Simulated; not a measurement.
# Eu6P2, a composed functional: a self-consistent calculation at fixed positions

Program: an electronic-structure code (development build), plane waves with its own PAW datasets. The cell is a known structure type with other elements put in, then strained and with its atoms displaced. It was generated, and needn't be a real material.

## Input

Lengths are in Å, energies in eV and positions fractional. Keys for the starting density, mixing and convergence are left out.

```yaml
crystal:
  lattice:
    - [2.754044, 4.697935, -0.050396]
    - [-2.670781, 4.649863, -0.096643]
    - [0.08208, -0.150668, 9.494683]
  atoms:
    - { symbol: Eu, position: [0.004939, 0.99257, 0.236294] }
    - { symbol: Eu, position: [0.994406, 0.997478, 0.749637] }
    - { symbol: Eu, position: [0.345044, 0.301786, 0.579561] }
    - { symbol: Eu, position: [0.65589, 0.66094, 0.083655] }
    - { symbol: Eu, position: [0.344085, 0.316295, 0.926267] }
    - { symbol: Eu, position: [0.698609, 0.650245, 0.415408] }
    - { symbol: P, position: [0.351045, 0.326437, 0.235572] }
    - { symbol: P, position: [0.650611, 0.675906, 0.746504] }
kpoints:
  mp_grid: { grid: [4, 4, 2], shift: [0.0, 0.5, 0.5] }
magnetization:
  spin_polarized: false
scf:
  occupations: { method: fermi_dirac }
hamiltonian:
  pseudopotentials: { kind: paw }
  xc: { exchange: r2scan, correlation: pbesol }
basis:
  ecutwfc: 500
```

## Result

- Free energy: -54230.0372 eV per cell, -6778.7546 eV per atom (its zero depends on the PAW datasets)
- Energy extrapolated to zero smearing: -54229.6292 eV per cell
- Valence electrons: 112
- k-points at the start of the run: 16
- Spin: not polarised

Electrons near each atom are the smooth valence density's integral over a sphere (radii in Å: Eu 1.40, P 1.39). The spheres may overlap, only waves up to 11 Å⁻¹ are summed, and the values aren't ionic charges.

| Atom | Electrons |
|---|---|
| Eu 1 | 14.74 |
| Eu 2 | 14.72 |
| Eu 3 | 14.78 |
| Eu 4 | 14.82 |
| Eu 5 | 14.80 |
| Eu 6 | 14.79 |
| P 7 | 4.37 |
| P 8 | 4.34 |

Long-wave Fourier components of the smooth valence density, as its integral over the cell times exp(-iG·r), in electrons:

| h k l | d, Å | Re | Im |
|---|---|---|---|
| 0 0 1 | 9.490 | 1.96 | -1.24 |
| 0 0 2 | 4.745 | -4.82 | -3.53 |
| 1 0 0 | 4.728 | -3.84 | 1.68 |
| 1 1 0 | 4.672 | -4.57 | -0.22 |
| 0 1 0 | 4.654 | -0.84 | -1.82 |
| 1 1 -1 | 4.245 | 18.3 | 0.36 |
| 1 0 -1 | 4.233 | -16.3 | -0.88 |
| 0 1 -1 | 4.231 | -15.2 | -2.61 |
| 1 0 1 | 4.231 | 12.8 | -2.68 |
| 1 1 1 | 4.139 | -11.4 | -0.45 |
| 0 1 1 | 4.128 | 16.0 | 3.24 |
| 1 1 -2 | 3.383 | -30.1 | 2.69 |
| 0 1 -2 | 3.375 | -28.3 | -0.57 |
| 1 0 -2 | 3.350 | -27.4 | -1.83 |

This state isn't known to be the ground state.
